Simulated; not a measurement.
# BrLiF4Zn, Hartree-Fock: a self-consistent calculation at fixed positions

Program: an electronic-structure code (development build), plane waves with its own PAW datasets. The cell is a known structure type with other elements put in, at an estimated volume. It was generated, and needn't be a real material.

## Input

Lengths are in Å, energies in eV and positions fractional. Keys for the starting density, mixing and convergence are left out.

```yaml
crystal:
  lattice:
    - [0.0, 5.231087, 0.0]
    - [5.231087, 0.0, 0.0]
    - [2.615544, 2.615544, -4.063255]
  atoms:
    - { symbol: Br, position: [0.75, 0.25, 0.5] }
    - { symbol: Li, position: [0.5, 0.5, 0.0] }
    - { symbol: F, position: [0.412, 0.9223, 0.7304] }
    - { symbol: F, position: [0.0777, 0.1424, 0.2696] }
    - { symbol: F, position: [0.8576, 0.3473, 0.7304] }
    - { symbol: F, position: [0.6527, 0.588, 0.2696] }
    - { symbol: Zn, position: [0.0, 0.0, 0.0] }
kpoints:
  mp_grid: { grid: [3, 3, 3], shift: [0, 0, 0] }
magnetization:
  spin_polarized: false
scf:
  occupations: { method: cold, width: 0.0818 }
hamiltonian:
  pseudopotentials: { kind: paw }
  xc: hf
basis:
  ecutwfc: 420
```

## Result

The hybrid ran on the mesh above. Its free energy and density were then corrected to a 4×4×5 mesh, by adding the change that a PBE run showed between the two meshes.

- Free energy: -9413.1567 eV per cell, -1344.7367 eV per atom (its zero depends on the PAW datasets)
- Valence electrons: 50
- k-points at the start of the run: 6
- Spin: not polarised

Electrons near each atom are the smooth valence density's integral over a sphere (radii in Å: Br 1.40, Li 1.40, F 0.96, Zn 1.40). The spheres may overlap, only waves up to 11 Å⁻¹ are summed, and the values aren't ionic charges.

| Atom | Electrons |
|---|---|
| Br 1 | 7.12 |
| Li 2 | 2.51 |
| F 3 | 6.88 |
| F 4 | 6.88 |
| F 5 | 6.88 |
| F 6 | 6.88 |
| Zn 7 | 10.79 |

Long-wave Fourier components of the smooth valence density, as its integral over the cell times exp(-iG·r), in electrons:

| h k l | d, Å | Re | Im |
|---|---|---|---|
| 0 1 0 | 4.399 | 8.10 | -8.14 |
| 0 1 1 | 4.399 | 8.10 | 8.14 |
| 1 0 0 | 4.399 | 8.10 | 8.14 |
| 1 0 1 | 4.399 | 8.10 | -8.14 |
| 0 0 1 | 4.063 | 4.56 | 0.00 |
| 1 1 1 | 3.699 | 6.32 | 0.00 |
| 1 -1 0 | 3.699 | 6.32 | 0.00 |
| 1 1 2 | 2.735 | 12.0 | 20.0 |
| 1 1 0 | 2.735 | 12.0 | -20.0 |
| 1 -1 1 | 2.735 | 12.0 | -20.0 |
| 1 -1 -1 | 2.735 | 12.0 | 20.0 |
| 0 2 1 | 2.615 | -7.18 | 0.00 |
| 2 0 1 | 2.615 | -7.18 | 0.00 |
| 0 1 2 | 2.405 | 5.32 | 0.93 |

This state isn't known to be the ground state.
